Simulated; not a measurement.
# Ni2SnV, PBE: a self-consistent calculation at fixed positions

Program: an electronic-structure code (development build), plane waves with its own PAW datasets. The cell is a slab in vacuum. It was generated, and needn't be a real material.

## Input

Lengths are in Å, energies in eV and positions fractional. Keys for the starting density, mixing and convergence are left out.

```yaml
crystal:
  lattice:
    - [4.419077, 0.0, 0.0]
    - [2.22563, 3.80259, 0.0]
    - [0.0, 0.0, 19.8977082]
  atoms:
    - { symbol: Ni, position: [0.933509, 0.979912, 0.57281513], spin: 2.0 }
    - { symbol: Ni, position: [0.653534, 0.591938, 0.46565102], spin: 2.0 }
    - { symbol: Sn, position: [0.961992, 0.931999, 0.42718488] }
    - { symbol: V, position: [0.275166, 0.307558, 0.50874739], spin: 2.0 }
kpoints:
  mp_grid: { grid: [5, 5, 1], shift: [0.0, 0.5, 0.0] }
magnetization:
  spin_polarized: true
scf:
  occupations: { method: fermi_dirac, width: 0.0854 }
hamiltonian:
  pseudopotentials: { kind: paw }
  xc: pbe
efield:
  axis: 3
  dipole_correction: true
  amplitude: 0.056
basis:
  ecutwfc: 420
```

## Result

- Free energy: -20612.1701 eV per cell, -5153.0425 eV per atom (its zero depends on the PAW datasets)
- Energy extrapolated to zero smearing: -20612.0822 eV per cell
- Valence electrons: 63
- k-points at the start of the run: 13
- Spin: collinear
- Total spin moment of the cell: about 2.0 μB

Electrons near each atom are the smooth valence density's integral over a sphere (radii in Å: Ni 1.38, Sn 1.40, V 1.40). The spheres may overlap, only waves up to 11 Å⁻¹ are summed, and the values aren't ionic charges. The spin moments are the program's own, from other spheres that don't overlap.

| Atom | Electrons | Spin moment, μB |
|---|---|---|
| Ni 1 | 17.08 | -0.21 |
| Ni 2 | 17.52 | -0.10 |
| Sn 3 | 12.24 | -0.01 |
| V 4 | 11.76 | 1.84 |

Long-wave Fourier components of the smooth valence density, as its integral over the cell times exp(-iG·r), in electrons:

| h k l | d, Å | Re | Im |
|---|---|---|---|
| 0 0 1 | 19.898 | -58.7 | -1.33 |
| 0 0 2 | 9.949 | 46.9 | 2.58 |
| 0 0 3 | 6.633 | -30.8 | -3.78 |
| 0 0 4 | 4.974 | 14.1 | 5.12 |
| 0 0 5 | 3.979 | -0.17 | -6.75 |
| 1 1 0 | 3.828 | 12.5 | 3.45 |
| 1 0 0 | 3.814 | 13.0 | 11.2 |
| 0 1 0 | 3.803 | 7.58 | 5.13 |
| 1 1 1 | 3.759 | -14.6 | -0.61 |
| 1 1 -1 | 3.759 | -6.14 | -4.09 |
| 1 0 1 | 3.746 | -9.28 | -6.47 |
| 1 0 -1 | 3.746 | -12.2 | -13.7 |
| 0 1 1 | 3.735 | -2.30 | 0.79 |
| 0 1 -1 | 3.735 | -8.55 | -9.47 |

This state isn't known to be the ground state.
